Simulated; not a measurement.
# Nb2P2S2, r2SCAN: a self-consistent calculation at fixed positions

Program: an electronic-structure code (development build), plane waves with its own PAW datasets. The cell is strained, with displaced atoms. It was generated, and needn't be a real material.

## Input

Lengths are in Å, energies in eV and positions fractional. Keys for the starting density, mixing and convergence are left out.

```yaml
crystal:
  lattice:
    - [0.079289, -0.048005, 4.834265]
    - [3.464169, 0.028804, 0.057692]
    - [1.742206, 5.929261, -2.448636]
  atoms:
    - { symbol: Nb, position: [0.615803, 0.884057, 0.273321] }
    - { symbol: Nb, position: [0.342804, 0.16449, 0.742655] }
    - { symbol: P, position: [0.221734, 0.507812, 0.997038] }
    - { symbol: P, position: [0.784203, 0.563092, 0.991761] }
    - { symbol: S, position: [0.215075, 0.756773, 0.451104] }
    - { symbol: S, position: [0.845252, 0.200691, 0.587333] }
kpoints:
  mp_grid: { grid: [4, 5, 3], shift: [0.0, 0.5, 0.0] }
magnetization:
  spin_polarized: false
scf:
  occupations: { method: gaussian, width: 0.0471 }
  lower_state_search: "off"
hamiltonian:
  pseudopotentials: { kind: paw }
  xc: r2scan
basis:
  ecutwfc: 500
```

## Result

- Free energy: -12461.1718 eV per cell, -2076.8620 eV per atom (its zero depends on the PAW datasets)
- Energy extrapolated to zero smearing: -12461.1683 eV per cell
- Valence electrons: 48
- k-points at the start of the run: 31
- Spin: not polarised

Electrons near each atom are the smooth valence density's integral over a sphere (radii in Å: Nb 1.40, P 1.39, S 1.32). The spheres may overlap, only waves up to 11 Å⁻¹ are summed, and the values aren't ionic charges.

| Atom | Electrons |
|---|---|
| Nb 1 | 11.24 |
| Nb 2 | 11.67 |
| P 3 | 4.97 |
| P 4 | 4.77 |
| S 5 | 5.62 |
| S 6 | 5.68 |

Long-wave Fourier components of the smooth valence density, as the integral over the cell of the density times exp(-iG·r), in electrons:

| h k l | d, Å | Re | Im |
|---|---|---|---|
| 0 0 1 | 5.889 | -3.12 | 1.46 |
| 1 0 -1 | 4.503 | -11.4 | -2.40 |
| 1 0 0 | 4.438 | -7.70 | -2.27 |
| 0 1 1 | 3.337 | 7.77 | -1.28 |
| 0 1 0 | 3.306 | 6.31 | -0.45 |
| 1 0 -2 | 3.078 | 8.99 | 2.31 |
| 1 0 1 | 3.017 | 7.80 | 2.09 |
| 0 0 2 | 2.945 | -6.20 | 0.68 |
| 1 1 0 | 2.860 | -9.18 | 0.25 |
| 1 -1 -1 | 2.771 | -7.21 | -4.98 |
| 0 1 2 | 2.619 | -13.4 | 2.87 |
| 0 1 -1 | 2.575 | -13.4 | 0.96 |
| 1 1 1 | 2.575 | -2.98 | 0.61 |
| 1 1 -1 | 2.570 | -3.37 | 0.09 |

This state isn't known to be the ground state.
